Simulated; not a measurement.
# Mn2Se2, a composed functional: a self-consistent calculation at fixed positions

Program: an electronic-structure code (development build), plane waves with its own PAW datasets. The cell is a known structure type with other elements put in, then strained and with its atoms displaced. It was generated, and needn't be a real material.

## Input

Lengths are in Å, energies in eV and positions fractional. Keys for the starting density, mixing and convergence are left out.

```yaml
crystal:
  lattice:
    - [4.321143, 0.032455, 0.033371]
    - [-2.132465, 3.618505, -0.047553]
    - [0.053831, -0.057496, 6.768777]
  atoms:
    - { symbol: Mn, position: [0.314771, 0.635084, 0.975463], spin: 4.5 }
    - { symbol: Mn, position: [0.651344, 0.303292, 0.539718], spin: -4.5 }
    - { symbol: Se, position: [0.37008, 0.680026, 0.388618] }
    - { symbol: Se, position: [0.599349, 0.300358, 0.882864] }
kpoints:
  mp_grid: { grid: [5, 5, 3], shift: [0, 0, 0] }
magnetization:
  spin_polarized: true
scf:
  occupations: { method: fermi_dirac }
hamiltonian:
  pseudopotentials: { kind: paw }
  xc:
    exchange: pbe
    correlation: pbe
    exx: { coeff: 0.432, omega: 0.293 }
basis:
  ecutwfc: 420
```

## Result

- Free energy: -18743.7087 eV per cell, -4685.9272 eV per atom (its zero depends on the PAW datasets)
- Energy extrapolated to zero smearing: -18743.7087 eV per cell
- Valence electrons: 62
- k-points at the start of the run: 38
- Spin: collinear
- Total spin moment of the cell: about 0.0 μB

Electrons near each atom are the smooth valence density's integral over a sphere (radii in Å: Mn 1.40, Se 1.40). The spheres may overlap, only waves up to 11 Å⁻¹ are summed, and the values aren't ionic charges. The spin moments are the program's own, from other spheres that don't overlap.

| Atom | Electrons | Spin moment, μB |
|---|---|---|
| Mn 1 | 13.87 | 4.39 |
| Mn 2 | 13.98 | -4.34 |
| Se 3 | 15.13 | -0.01 |
| Se 4 | 15.37 | 0.01 |

Long-wave Fourier components of the smooth valence density, as its integral over the cell times exp(-iG·r), in electrons:

| h k l | d, Å | Re | Im |
|---|---|---|---|
| 0 0 1 | 6.767 | -0.19 | 5.78 |
| 1 0 0 | 3.739 | -29.8 | -2.96 |
| 1 -1 0 | 3.689 | -19.7 | 0.67 |
| 0 1 0 | 3.634 | -20.2 | -2.77 |
| 0 0 2 | 3.384 | 23.2 | 21.4 |
| 1 0 1 | 3.280 | -9.67 | -10.3 |
| 1 -1 1 | 3.270 | 17.2 | -0.12 |
| 1 0 -1 | 3.266 | 11.5 | -3.37 |
| 0 1 -1 | 3.225 | -17.8 | 2.96 |
| 1 -1 -1 | 3.209 | -12.7 | 3.64 |
| 0 1 1 | 3.179 | 12.6 | 0.50 |
| 1 -1 2 | 2.522 | -15.1 | -2.98 |
| 1 0 2 | 2.515 | -2.63 | -14.9 |
| 1 0 -2 | 2.503 | -17.5 | 10.5 |

This state isn't known to be the ground state.
